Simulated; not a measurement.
# O8K4As4, PBE: a self-consistent calculation at fixed positions

Program: an electronic-structure code (development build), plane waves with its own PAW datasets. The cell is a slab in vacuum. It was generated, and needn't be a real material.

## Input

Lengths are in Å, energies in eV and positions fractional. Keys for the starting density, mixing and convergence are left out.

```yaml
crystal:
  lattice:
    - [5.367524, 0.0, 0.0]
    - [0.16416, -7.318825, 0.0]
    - [0.0, 0.0, 23.69713008]
  atoms:
    - { symbol: O, position: [0.215559, 0.041064, 0.527326] }
    - { symbol: O, position: [0.744136, 0.934913, 0.35869323] }
    - { symbol: O, position: [0.733186, 0.441397, 0.53584613] }
    - { symbol: O, position: [0.245137, 0.538199, 0.35882962] }
    - { symbol: K, position: [0.225562, 0.383706, 0.5568837] }
    - { symbol: K, position: [0.72898, 0.580389, 0.63413805] }
    - { symbol: K, position: [0.732859, 0.128115, 0.55428883] }
    - { symbol: K, position: [0.241264, 0.883937, 0.64130678] }
    - { symbol: O, position: [0.998431, 0.764837, 0.52909998] }
    - { symbol: O, position: [0.492906, 0.244931, 0.36089648] }
    - { symbol: O, position: [0.990936, 0.27206, 0.37222485] }
    - { symbol: O, position: [0.47419, 0.747777, 0.52839541] }
    - { symbol: As, position: [0.22066, 0.856391, 0.48984145] }
    - { symbol: As, position: [0.753844, 0.128116, 0.40271222] }
    - { symbol: As, position: [0.760287, 0.62799, 0.48367603] }
    - { symbol: As, position: [0.23499, 0.382777, 0.39947554] }
kpoints:
  mp_grid: { grid: [4, 3, 1], shift: [0.0, 0.5, 0.0] }
magnetization:
  spin_polarized: false
scf:
  occupations: { method: gaussian, width: 0.074 }
  lower_state_search: "off"
hamiltonian:
  pseudopotentials: { kind: paw }
  xc: pbe
efield:
  axis: 3
  dipole_correction: true
  amplitude: -0.12
basis:
  ecutwfc: 420
```

## Result

- Free energy: -30107.0177 eV per cell, -1881.6886 eV per atom (its zero depends on the PAW datasets)
- Energy extrapolated to zero smearing: -30106.9929 eV per cell
- Valence electrons: 144
- k-points at the start of the run: 7
- Spin: not polarised

Electrons near each atom are the smooth valence density's integral over a sphere (radii in Å: O 0.95, K 1.40, As 1.40). The spheres may overlap, only waves up to 11 Å⁻¹ are summed, and the values aren't ionic charges.

| Atom | Electrons |
|---|---|
| O 1 | 5.85 |
| O 2 | 5.47 |
| O 3 | 5.67 |
| O 4 | 5.89 |
| K 5 | 7.87 |
| K 6 | 7.85 |
| K 7 | 7.91 |
| K 8 | 7.82 |
| O 9 | 5.84 |
| O 10 | 5.56 |
| O 11 | 5.82 |
| O 12 | 5.69 |
| As 13 | 16.18 |
| As 14 | 14.93 |
| As 15 | 14.20 |
| As 16 | 16.43 |

Long-wave Fourier components of the smooth valence density, as its integral over the cell times exp(-iG·r), in electrons:

| h k l | d, Å | Re | Im |
|---|---|---|---|
| 0 0 1 | 23.697 | -121 | -14.1 |
| 0 0 2 | 11.849 | 66.3 | 19.1 |
| 0 0 3 | 7.899 | -13.2 | -10.6 |
| 0 1 0 | 7.319 | -3.30 | -0.17 |
| 0 1 1 | 6.993 | -16.8 | -2.45 |
| 0 1 -1 | 6.993 | 21.7 | -3.72 |
| 0 1 2 | 6.227 | 25.7 | 11.3 |
| 0 1 -2 | 6.227 | -26.3 | 12.7 |
| 0 0 4 | 5.924 | -11.9 | -8.11 |
| 0 1 3 | 5.369 | -18.7 | -23.6 |
| 0 1 -3 | 5.369 | 14.2 | -24.0 |
| 1 0 0 | 5.366 | 5.05 | -0.56 |
| 1 0 1 | 5.234 | -4.70 | -0.76 |
| 1 0 -1 | 5.234 | -5.62 | 1.18 |

This state isn't known to be the ground state.
